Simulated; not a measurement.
# Si2Al2Sr3, PBE: a self-consistent calculation at fixed positions

Program: an electronic-structure code (development build), plane waves with its own PAW datasets. The cell is disordered. It was generated, and needn't be a real material.

## Input

Lengths are in Å, energies in eV and positions fractional. Keys for the starting density, mixing and convergence are left out.

```yaml
crystal:
  lattice:
    - [5.546913, -1.066816, 0.396361]
    - [-0.335477, 6.01309, -1.003065]
    - [-0.452932, 0.159209, 6.375262]
  atoms:
    - { symbol: Si, position: [0.747283, 0.897825, 0.846441] }
    - { symbol: Si, position: [0.654473, 0.193575, 0.594938] }
    - { symbol: Al, position: [0.296347, 0.163033, 0.883159] }
    - { symbol: Al, position: [0.350841, 0.567849, 0.26971] }
    - { symbol: Sr, position: [0.124602, 0.014858, 0.399358] }
    - { symbol: Sr, position: [0.149358, 0.585979, 0.732488] }
    - { symbol: Sr, position: [0.789455, 0.350353, 0.15576] }
kpoints:
  mp_grid: { grid: [4, 3, 3], shift: [0.0, 0.0, 0.5] }
magnetization:
  spin_polarized: false
scf:
  occupations: { method: fermi_dirac }
  lower_state_search: "off"
hamiltonian:
  pseudopotentials: { kind: paw }
  xc: pbe
basis:
  ecutwfc: 420
```

## Result

- Free energy: -12978.0175 eV per cell, -1854.0025 eV per atom (its zero depends on the PAW datasets)
- Energy extrapolated to zero smearing: -12977.9216 eV per cell
- Valence electrons: 44
- k-points at the start of the run: 19
- Spin: not polarised

Electrons near each atom are the smooth valence density's integral over a sphere (radii in Å: Si 1.40, Al 1.40, Sr 1.40). The spheres may overlap, only waves up to 11 Å⁻¹ are summed, and the values aren't ionic charges.

| Atom | Electrons |
|---|---|
| Si 1 | 2.88 |
| Si 2 | 3.03 |
| Al 3 | 1.86 |
| Al 4 | 1.82 |
| Sr 5 | 8.06 |
| Sr 6 | 8.06 |
| Sr 7 | 8.10 |

Long-wave Fourier components of the smooth valence density, as its integral over the cell times exp(-iG·r), in electrons:

| h k l | d, Å | Re | Im |
|---|---|---|---|
| 0 0 1 | 6.329 | -2.39 | 0.12 |
| 0 1 0 | 5.851 | -0.93 | -4.91 |
| 1 0 0 | 5.477 | 8.24 | -2.28 |
| 0 1 -1 | 4.635 | 0.97 | 1.23 |
| 1 -1 0 | 4.627 | -6.93 | -2.51 |
| 1 0 -1 | 4.226 | -6.94 | 6.94 |
| 1 0 1 | 4.062 | 2.15 | 6.05 |
| 0 1 1 | 4.023 | -11.7 | -3.84 |
| 1 -1 1 | 3.882 | -9.19 | -1.22 |
| 1 -1 -1 | 3.604 | 2.00 | 5.06 |
| 1 1 0 | 3.572 | 6.45 | -0.13 |
| 1 1 -1 | 3.272 | 9.13 | 6.25 |
| 0 0 2 | 3.165 | -5.54 | -0.25 |
| 1 1 1 | 2.971 | -11.9 | -5.25 |

This state isn't known to be the ground state.
